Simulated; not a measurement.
# Nb2P8, a composed functional: a self-consistent calculation at fixed positions

Program: an electronic-structure code (development build), plane waves with its own PAW datasets. The cell is disordered. It was generated, and needn't be a real material.

## Input

Lengths are in Å, energies in eV and positions fractional. Keys for the starting density, mixing and convergence are left out.

```yaml
crystal:
  lattice:
    - [5.737877, 0.012588, 0.34306]
    - [0.511876, 5.717927, -0.132429]
    - [-1.651102, -0.109308, 5.133571]
  atoms:
    - { symbol: Nb, position: [0.988011, 0.756773, 0.850671] }
    - { symbol: Nb, position: [0.779666, 0.299419, 0.546736] }
    - { symbol: P, position: [0.482743, 0.653129, 0.909176] }
    - { symbol: P, position: [0.830982, 0.386232, 0.064646] }
    - { symbol: P, position: [0.872641, 0.746253, 0.321432] }
    - { symbol: P, position: [0.095022, 0.068674, 0.268698] }
    - { symbol: P, position: [0.201387, 0.448713, 0.456221] }
    - { symbol: P, position: [0.478772, 0.715422, 0.393642] }
    - { symbol: P, position: [0.528856, 0.029757, 0.141049] }
    - { symbol: P, position: [0.27981, 0.071796, 0.717732] }
kpoints:
  mp_grid: { grid: [3, 3, 4], shift: [0.0, 0.0, 0.5] }
magnetization:
  spin_polarized: false
scf:
  occupations: { method: fermi_dirac, width: 0.0164 }
  lower_state_search: "off"
hamiltonian:
  pseudopotentials: { kind: paw }
  xc:
    exchange: { pbe: { weight: 1.0, kappa: 0.914, mu: 0.2272 } }
    correlation: pbe
total_charge: 1
basis:
  ecutwfc: 420
```

## Result

- Free energy: -15186.9082 eV per cell, -1518.6908 eV per atom (its zero depends on the PAW datasets)
- Energy extrapolated to zero smearing: -15186.9051 eV per cell
- Valence electrons: 65
- k-points at the start of the run: 18
- Spin: not polarised

Electrons near each atom are the smooth valence density's integral over a sphere (radii in Å: Nb 1.40, P 1.39). The spheres may overlap, only waves up to 11 Å⁻¹ are summed, and the values aren't ionic charges.

| Atom | Electrons |
|---|---|
| Nb 1 | 11.00 |
| Nb 2 | 11.02 |
| P 3 | 4.43 |
| P 4 | 4.62 |
| P 5 | 4.75 |
| P 6 | 4.67 |
| P 7 | 4.53 |
| P 8 | 4.47 |
| P 9 | 4.53 |
| P 10 | 4.38 |

Long-wave Fourier components of the smooth valence density, as its integral over the cell times exp(-iG·r), in electrons:

| h k l | d, Å | Re | Im |
|---|---|---|---|
| 0 1 0 | 5.712 | -1.73 | 3.37 |
| 1 0 0 | 5.552 | 9.27 | 7.44 |
| 0 0 1 | 5.218 | -4.08 | 2.58 |
| 1 0 -1 | 4.372 | 0.44 | -7.55 |
| 1 1 0 | 4.139 | 4.31 | -2.54 |
| 0 1 -1 | 3.950 | 6.39 | 12.2 |
| 1 -1 0 | 3.840 | -5.84 | -7.61 |
| 0 1 1 | 3.762 | 0.26 | 8.97 |
| 1 1 -1 | 3.652 | -0.74 | 2.10 |
| 1 0 1 | 3.409 | 1.33 | 1.38 |
| 1 -1 -1 | 3.316 | -2.96 | -3.68 |
| 1 1 1 | 2.946 | -7.76 | 6.89 |
| 1 -1 1 | 2.909 | 10.1 | -5.58 |
| 0 2 0 | 2.856 | -9.99 | 1.63 |

This state isn't known to be the ground state.
